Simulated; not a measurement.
# Sb, PBE: a self-consistent calculation at fixed positions

Program: an electronic-structure code (development build), plane waves with its own PAW datasets. The system is an isolated atom, molecule or cluster in a periodic box.

## Input

Lengths are in Å, energies in eV and positions fractional. Keys for the starting density, mixing and convergence are left out.

```yaml
crystal:
  lattice:
    - [8.61975, 0.0, 0.0]
    - [0.0, 8.883724, 0.0]
    - [0.0, 0.0, 8.336157]
  atoms:
    - { symbol: Sb, position: [0.5, 0.5, 0.5], spin: 3.0 }
kpoints:
  mp_grid: { grid: [1, 1, 1], shift: [0.0, 0.0, 0.0] }
magnetization:
  spin_polarized: true
scf:
  occupations: { method: gaussian, width: 0.0182 }
hamiltonian:
  pseudopotentials: { kind: paw }
  xc: pbe
basis:
  ecutwfc: 420
```

## Result

- Free energy: -6481.7813 eV per cell, -6481.7813 eV per atom (its zero depends on the PAW datasets)
- Energy extrapolated to zero smearing: -6481.7813 eV per cell
- Valence electrons: 15
- k-points at the start of the run: 1
- Spin: collinear
- Total spin moment of the cell: about 3.0 μB

Electrons near each atom are the smooth valence density's integral over a sphere (radii in Å: Sb 1.40). The spheres may overlap, only waves up to 11 Å⁻¹ are summed, and the values aren't ionic charges. The spin moments are the program's own, from other spheres that don't overlap.

| Atom | Electrons | Spin moment, μB |
|---|---|---|
| Sb 1 | 12.82 | 2.99 |

Long-wave Fourier components of the smooth valence density, as its integral over the cell times exp(-iG·r), in electrons:

| h k l | d, Å | Re | Im |
|---|---|---|---|
| 0 1 0 | 8.884 | -13.9 | 0.00 |
| 1 0 0 | 8.620 | -13.8 | 0.00 |
| 0 0 1 | 8.336 | -13.7 | 0.00 |
| 1 1 0 | 6.186 | 12.9 | 0.00 |
| 1 -1 0 | 6.186 | 12.9 | 0.00 |
| 0 1 1 | 6.079 | 12.8 | 0.00 |
| 0 1 -1 | 6.079 | 12.8 | 0.00 |
| 1 0 1 | 5.992 | 12.8 | 0.00 |
| 1 0 -1 | 5.992 | 12.8 | 0.00 |
| 1 1 1 | 4.968 | -11.9 | 0.00 |
| 1 1 -1 | 4.968 | -11.9 | 0.00 |
| 1 -1 1 | 4.968 | -11.9 | 0.00 |
| 1 -1 -1 | 4.968 | -11.9 | 0.00 |
| 0 2 0 | 4.442 | 11.4 | 0.00 |

This state isn't known to be the ground state.
